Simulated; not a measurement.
# CoCs2Br6, r2SCAN +U: a self-consistent calculation at fixed positions

Program: an electronic-structure code (development build), plane waves with its own PAW datasets. The cell is a known structure type with other elements put in, then strained and with its atoms displaced. It was generated, and needn't be a real material.

## Input

Lengths are in Å, energies in eV and positions fractional. Keys for the starting density, mixing and convergence are left out.

```yaml
crystal:
  lattice:
    - [3.711157, 6.466476, 0.017515]
    - [-3.838407, 6.539943, 0.037217]
    - [-0.015896, 0.025495, 5.988317]
  atoms:
    - { symbol: Co, position: [0.021614, 0.007217, 0.022103] }
    - { symbol: Cs, position: [0.337504, 0.344541, 0.711652] }
    - { symbol: Cs, position: [0.653563, 0.684039, 0.282841] }
    - { symbol: Br, position: [0.193225, 0.660267, 0.239898] }
    - { symbol: Br, position: [0.155068, 0.190037, 0.247197] }
    - { symbol: Br, position: [0.657101, 0.163135, 0.236847] }
    - { symbol: Br, position: [0.837462, 0.329281, 0.75987] }
    - { symbol: Br, position: [0.33887, 0.82025, 0.76755] }
    - { symbol: Br, position: [0.856189, 0.820803, 0.749901] }
kpoints:
  mp_grid: { grid: [3, 3, 3], shift: [0.0, 0.0, 0.0] }
magnetization:
  spin_polarized: false
scf:
  occupations: { method: tetrahedron }
  lower_state_search: "off"
hamiltonian:
  pseudopotentials: { kind: paw }
  xc: r2scan
  hubbard:
    projectors: all-electron-ortho-atomic
    sites: [{ species: Br, l: p, u_eff: 5.36 }]
basis:
  ecutwfc: 500
```

## Result

- Free energy: -33261.5200 eV per cell, -3695.7244 eV per atom (its zero depends on the PAW datasets)
- Valence electrons: 77
- k-points at the start of the run: 14
- Spin: not polarised

Electrons near each atom are the smooth valence density's integral over a sphere (radii in Å: Co 1.39, Cs 1.40, Br 1.40). The spheres may overlap, only waves up to 11 Å⁻¹ are summed, and the values aren't ionic charges.

| Atom | Electrons |
|---|---|
| Co 1 | 15.86 |
| Cs 2 | 6.69 |
| Cs 3 | 6.68 |
| Br 4 | 6.08 |
| Br 5 | 6.07 |
| Br 6 | 6.03 |
| Br 7 | 6.07 |
| Br 8 | 6.04 |
| Br 9 | 6.02 |

Eigenvalues of the Hubbard occupation matrices (for one spin):

- Br 4 4p: 0.82 0.97 0.98
- Br 5 4p: 0.79 0.95 0.98
- Br 6 4p: 0.77 0.98 0.99
- Br 7 4p: 0.81 0.96 0.98
- Br 8 4p: 0.77 0.96 0.99
- Br 9 4p: 0.80 0.95 0.99

Long-wave Fourier components of the smooth valence density, as its integral over the cell times exp(-iG·r), in electrons:

| h k l | d, Å | Re | Im |
|---|---|---|---|
| 0 1 0 | 6.584 | 13.3 | -0.17 |
| 1 1 0 | 6.502 | 15.2 | -1.98 |
| 1 0 0 | 6.474 | 13.7 | -3.07 |
| 0 0 1 | 5.988 | 14.2 | -2.17 |
| 0 1 1 | 4.449 | 15.3 | -3.19 |
| 1 1 1 | 4.423 | 14.2 | -3.78 |
| 0 1 -1 | 4.411 | 15.1 | 2.09 |
| 1 0 -1 | 4.396 | 14.9 | -1.47 |
| 1 0 1 | 4.395 | 14.9 | -2.42 |
| 1 1 -1 | 4.386 | 16.9 | -2.10 |
| 1 2 0 | 3.791 | 13.6 | -2.38 |
| 1 -1 0 | 3.774 | 13.8 | 1.14 |
| 2 1 0 | 3.728 | 13.1 | -5.58 |
| 0 2 0 | 3.292 | -2.39 | -0.84 |

This state isn't known to be the ground state.
